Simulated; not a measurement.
# TiPbO3, r2SCAN: a self-consistent calculation at fixed positions

Program: an electronic-structure code (development build), plane waves with its own PAW datasets. The cell is strained, with displaced atoms. It was generated, and needn't be a real material.

## Input

Lengths are in Å, energies in eV and positions fractional. Keys for the starting density, mixing and convergence are left out.

```yaml
crystal:
  lattice:
    - [3.734617, 0.078984, -0.052565]
    - [0.078984, 3.986005, -0.025435]
    - [-0.055944, -0.027069, 4.258645]
  atoms:
    - { symbol: Ti, position: [0.99483, 0.002868, 0.034234] }
    - { symbol: Pb, position: [0.506005, 0.500878, 0.505808] }
    - { symbol: O, position: [0.999219, 0.005402, 0.607152] }
    - { symbol: O, position: [0.500326, 0.002903, 0.115937] }
    - { symbol: O, position: [0.994474, 0.497507, 0.108559] }
kpoints:
  mp_grid: { grid: [5, 5, 4], shift: [0.5, 0.5, 0.0] }
magnetization:
  spin_polarized: true
scf:
  occupations: { method: fermi_dirac, width: 0.0105 }
hamiltonian:
  pseudopotentials: { kind: paw }
  xc: r2scan
basis:
  ecutwfc: 500
```

## Result

- Free energy: -16135.7357 eV per cell, -3227.1471 eV per atom (its zero depends on the PAW datasets)
- Energy extrapolated to zero smearing: -16135.7357 eV per cell
- Valence electrons: 44
- k-points at the start of the run: 51
- Spin: collinear, with every site's spin moment under 0.01 μB

Electrons near each atom are the smooth valence density's integral over a sphere (radii in Å: Ti 1.40, Pb 1.40, O 0.95). The spheres may overlap, only waves up to 11 Å⁻¹ are summed, and the values aren't ionic charges.

| Atom | Electrons |
|---|---|
| Ti 1 | 11.98 |
| Pb 2 | 11.81 |
| O 3 | 5.70 |
| O 4 | 5.79 |
| O 5 | 5.72 |

Long-wave Fourier components of the smooth valence density, as the integral over the cell of the density times exp(-iG·r), in electrons:

| h k l | d, Å | Re | Im |
|---|---|---|---|
| 0 0 1 | 4.257 | 2.81 | -5.03 |
| 0 1 0 | 3.983 | 4.33 | -0.46 |
| 1 0 0 | 3.731 | 4.31 | 0.82 |
| 0 1 -1 | 2.926 | 10.5 | -1.02 |
| 0 1 1 | 2.892 | 10.3 | 0.68 |
| 1 0 -1 | 2.844 | 10.3 | -1.10 |
| 1 1 0 | 2.780 | 9.26 | -0.46 |
| 1 0 1 | 2.769 | 10.3 | 1.20 |
| 1 -1 0 | 2.670 | 8.86 | 0.14 |
| 1 1 -1 | 2.358 | -8.57 | -5.87 |
| 1 1 1 | 2.298 | -8.22 | 6.32 |
| 1 -1 -1 | 2.273 | -8.02 | -5.70 |
| 1 -1 1 | 2.250 | -8.10 | 6.11 |
| 0 0 2 | 2.129 | 11.2 | -12.3 |

This state isn't known to be the ground state.
